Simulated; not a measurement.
# O6Cr2, PBE: a self-consistent calculation at fixed positions

Program: an electronic-structure code (development build), plane waves with its own PAW datasets. The cell is strained, with displaced atoms. It was generated, and needn't be a real material.

## Input

Lengths are in Å, energies in eV and positions fractional. Keys for the starting density, mixing and convergence are left out.

```yaml
crystal:
  lattice:
    - [2.33877606, 4.16663417, -0.03610417]
    - [2.35042418, -4.17315314, 0.00966622]
    - [0.03170457, 0.03071863, -5.79731402]
  atoms:
    - { symbol: O, position: [0.1518711, 0.45270917, 0.75143419], spin: 0.0 }
    - { symbol: O, position: [0.45614988, 0.13970885, 0.24291899], spin: 0.0 }
    - { symbol: Cr, position: [0.89206561, 0.10820467, 0.74086425], spin: 3.0 }
    - { symbol: Cr, position: [0.07295689, 0.86467797, 0.25088099], spin: 3.0 }
    - { symbol: O, position: [0.86098901, 0.84041068, 0.00083891], spin: 0.0 }
    - { symbol: O, position: [0.90489167, 0.90559072, 0.50538096], spin: 0.0 }
    - { symbol: O, position: [0.68481779, 0.21297414, 0.73641143], spin: 0.0 }
    - { symbol: O, position: [0.19706968, 0.63460803, 0.23500868], spin: 0.0 }
kpoints:
  mp_grid: { grid: [5, 5, 3], shift: [0.5, 0.5, 0.5] }
magnetization:
  spin_polarized: true
scf:
  occupations: { method: methfessel_paxton, width: 0.2846 }
hamiltonian:
  pseudopotentials: { kind: paw }
  xc: pbe
total_charge: -2
basis:
  ecutwfc: 420
```

## Result

- Free energy: -10141.1917 eV per cell, -1267.6490 eV per atom (its zero depends on the PAW datasets)
- Energy extrapolated to zero smearing: -10141.1957 eV per cell
- Valence electrons: 66
- k-points at the start of the run: 38
- Spin: collinear
- Total spin moment of the cell: about 2.0 μB

Electrons near each atom are the smooth valence density's integral over a sphere (radii in Å: O 0.95, Cr 1.40). The spheres may overlap, only waves up to 11 Å⁻¹ are summed, and the values aren't ionic charges. The spin moments are the program's own, from other spheres that don't overlap.

| Atom | Electrons | Spin moment, μB |
|---|---|---|
| O 1 | 6.06 | 0.08 |
| O 2 | 5.79 | 0.08 |
| Cr 3 | 18.80 | 0.40 |
| Cr 4 | 17.26 | 0.64 |
| O 5 | 5.76 | 0.00 |
| O 6 | 5.91 | -0.02 |
| O 7 | 6.50 | 0.03 |
| O 8 | 5.94 | 0.04 |

Long-wave Fourier components of the smooth valence density, as its integral over the cell times exp(-iG·r), in electrons:

| h k l | d, Å | Re | Im |
|---|---|---|---|
| 0 0 1 | 5.797 | -0.36 | 0.00 |
| 1 -1 0 | 4.170 | 1.93 | 0.73 |
| 0 1 0 | 4.092 | 18.8 | 1.95 |
| 1 0 0 | 4.082 | 23.4 | 3.03 |
| 1 -1 1 | 3.402 | -26.0 | -1.19 |
| 1 -1 -1 | 3.368 | 25.3 | -0.97 |
| 1 0 1 | 3.361 | -18.1 | 2.73 |
| 0 1 1 | 3.350 | 17.2 | 0.12 |
| 0 1 -1 | 3.336 | -21.5 | 4.38 |
| 1 0 -1 | 3.314 | 15.5 | -3.15 |
| 0 0 2 | 2.898 | -26.6 | -3.18 |
| 1 -2 0 | 2.394 | 1.61 | -14.1 |
| 1 -1 2 | 2.392 | 14.4 | -0.56 |
| 2 -1 0 | 2.388 | 5.71 | 11.3 |

This state isn't known to be the ground state.
